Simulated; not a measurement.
# TbO4BrBi2, r2SCAN +U: a self-consistent calculation at fixed positions

Program: an electronic-structure code (development build), plane waves with its own PAW datasets. The cell is a slab in vacuum. It was generated, and needn't be a real material.

## Input

Lengths are in Å, energies in eV and positions fractional. Keys for the starting density, mixing and convergence are left out.

```yaml
crystal:
  lattice:
    - [9.159685, 0.0, 0.0]
    - [0.065977, -3.829964, 0.0]
    - [0.0, 0.0, 18.99060388]
  atoms:
    - { symbol: Tb, position: [0.012794, 0.997686, 0.55058763], spin: 6.0 }
    - { symbol: O, position: [0.845079, 0.996667, 0.4487986] }
    - { symbol: O, position: [0.851383, 0.495701, 0.54970401] }
    - { symbol: O, position: [0.159499, 0.98208, 0.45065162] }
    - { symbol: O, position: [0.164592, 0.502909, 0.55241023] }
    - { symbol: Br, position: [0.507484, 0.999676, 0.55058529] }
    - { symbol: Bi, position: [0.731383, 0.505417, 0.44758977] }
    - { symbol: Bi, position: [0.271296, 0.512371, 0.45055336] }
kpoints:
  mp_grid: { grid: [2, 5, 1], shift: [0.5, 0.0, 0.0] }
magnetization:
  spin_polarized: true
scf:
  occupations: { method: gaussian, width: 0.0266 }
hamiltonian:
  pseudopotentials: { kind: paw }
  xc: r2scan
  hubbard:
    projectors: all-electron-ortho-atomic
    sites: [{ species: Tb, l: f, u: 6.36, j: 0.9 }]
efield:
  axis: 3
  dipole_correction: true
basis:
  ecutwfc: 500
```

## Result

- Free energy: -39848.5487 eV per cell, -4981.0686 eV per atom (its zero depends on the PAW datasets)
- Energy extrapolated to zero smearing: -39848.5487 eV per cell
- Valence electrons: 80
- k-points at the start of the run: 5
- Spin: collinear, with every site's spin moment under 0.01 μB

Electrons near each atom are the smooth valence density's integral over a sphere (radii in Å: Tb 1.40, O 0.95, Br 1.40, Bi 1.40). The spheres may overlap, only waves up to 11 Å⁻¹ are summed, and the values aren't ionic charges.

| Atom | Electrons |
|---|---|
| Tb 1 | 16.60 |
| O 2 | 5.66 |
| O 3 | 5.61 |
| O 4 | 5.71 |
| O 5 | 5.65 |
| Br 6 | 5.99 |
| Bi 7 | 12.68 |
| Bi 8 | 12.75 |

Eigenvalues of the Hubbard occupation matrices (spin up; spin down):

- Tb 1 4f: 0.00 0.01 0.01 1.00 1.00 1.00 1.00; 0.00 0.00 0.01 1.00 1.00 1.00 1.00

Long-wave Fourier components of the smooth valence density, as its integral over the cell times exp(-iG·r), in electrons:

| h k l | d, Å | Re | Im |
|---|---|---|---|
| 0 0 1 | 18.991 | -74.9 | -1.11 |
| 0 0 2 | 9.495 | 60.7 | 1.89 |
| 1 0 0 | 9.158 | 20.6 | -1.44 |
| 1 0 1 | 8.249 | -18.7 | 5.71 |
| 1 0 -1 | 8.249 | -20.2 | -2.85 |
| 1 0 2 | 6.592 | 14.9 | -9.35 |
| 1 0 -2 | 6.592 | 17.6 | 6.59 |
| 0 0 3 | 6.330 | -40.6 | -2.16 |
| 1 0 3 | 5.207 | -9.78 | 11.8 |
| 1 0 -3 | 5.207 | -13.0 | -9.33 |
| 0 0 4 | 4.748 | 18.6 | 1.97 |
| 2 0 0 | 4.579 | -10.3 | -1.84 |
| 2 0 1 | 4.452 | 10.5 | 13.9 |
| 2 0 -1 | 4.452 | 8.64 | -10.5 |

This state isn't known to be the ground state. An open f shell has many self-consistent states, and a run often ends in a higher one.
